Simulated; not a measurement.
# S4Ta2, a composed functional: a self-consistent calculation at fixed positions

Program: an electronic-structure code (development build), plane waves with its own PAW datasets. The cell is a known structure type with other elements put in, at an estimated volume. It was generated, and needn't be a real material.

## Input

Lengths are in Å, energies in eV and positions fractional. Keys for the starting density, mixing and convergence are left out.

```yaml
crystal:
  lattice:
    - [3.757892, 0.0, 0.0]
    - [0.0, 3.757892, 0.0]
    - [0.0, 0.0, 7.667018]
  atoms:
    - { symbol: S, position: [0.0, 0.0, 0.0] }
    - { symbol: S, position: [0.5, 0.5, 0.0] }
    - { symbol: S, position: [0.5, 0.0, 0.63] }
    - { symbol: S, position: [0.0, 0.5, 0.37] }
    - { symbol: Ta, position: [0.5, 0.0, 0.27] }
    - { symbol: Ta, position: [0.0, 0.5, 0.73] }
kpoints:
  mp_grid: { grid: [5, 5, 3], shift: [0.0, 0.0, 0.0] }
magnetization:
  spin_polarized: false
scf:
  occupations: { method: fermi_dirac }
  lower_state_search: "off"
hamiltonian:
  pseudopotentials: { kind: paw }
  xc: { exchange: { rpw86: 0.57, rpbe: 0.43 }, correlation: lda }
basis:
  ecutwfc: 420
```

## Result

- Free energy: -23841.1395 eV per cell, -3973.5232 eV per atom (its zero depends on the PAW datasets)
- Energy extrapolated to zero smearing: -23841.0234 eV per cell
- Valence electrons: 50
- k-points at the start of the run: 12
- Spin: not polarised

Electrons near each atom are the smooth valence density's integral over a sphere (radii in Å: S 1.32, Ta 1.40). The spheres may overlap, only waves up to 11 Å⁻¹ are summed, and the values aren't ionic charges.

| Atom | Electrons |
|---|---|
| S 1 | 5.39 |
| S 2 | 5.39 |
| S 3 | 5.44 |
| S 4 | 5.44 |
| Ta 5 | 10.86 |
| Ta 6 | 10.86 |

Long-wave Fourier components of the smooth valence density, as its integral over the cell times exp(-iG·r), in electrons:

| h k l | d, Å | Re | Im |
|---|---|---|---|
| 0 0 1 | 7.667 | 0.46 | 0.00 |
| 0 0 2 | 3.833 | -9.11 | 0.00 |
| 0 1 1 | 3.374 | 0.00 | -9.99 |
| 0 1 -1 | 3.374 | 0.00 | 9.99 |
| 1 0 1 | 3.374 | 0.00 | 9.99 |
| 1 0 -1 | 3.374 | 0.00 | -9.99 |
| 0 1 2 | 2.684 | 0.00 | -1.59 |
| 0 1 -2 | 2.684 | 0.00 | 1.59 |
| 1 0 2 | 2.684 | 0.00 | 1.59 |
| 1 0 -2 | 2.684 | 0.00 | -1.59 |
| 1 1 0 | 2.657 | -11.2 | 0.00 |
| 1 -1 0 | 2.657 | -11.2 | 0.00 |
| 0 0 3 | 2.556 | 10.6 | 0.00 |
| 1 1 1 | 2.511 | 7.58 | 0.00 |

This state isn't known to be the ground state.
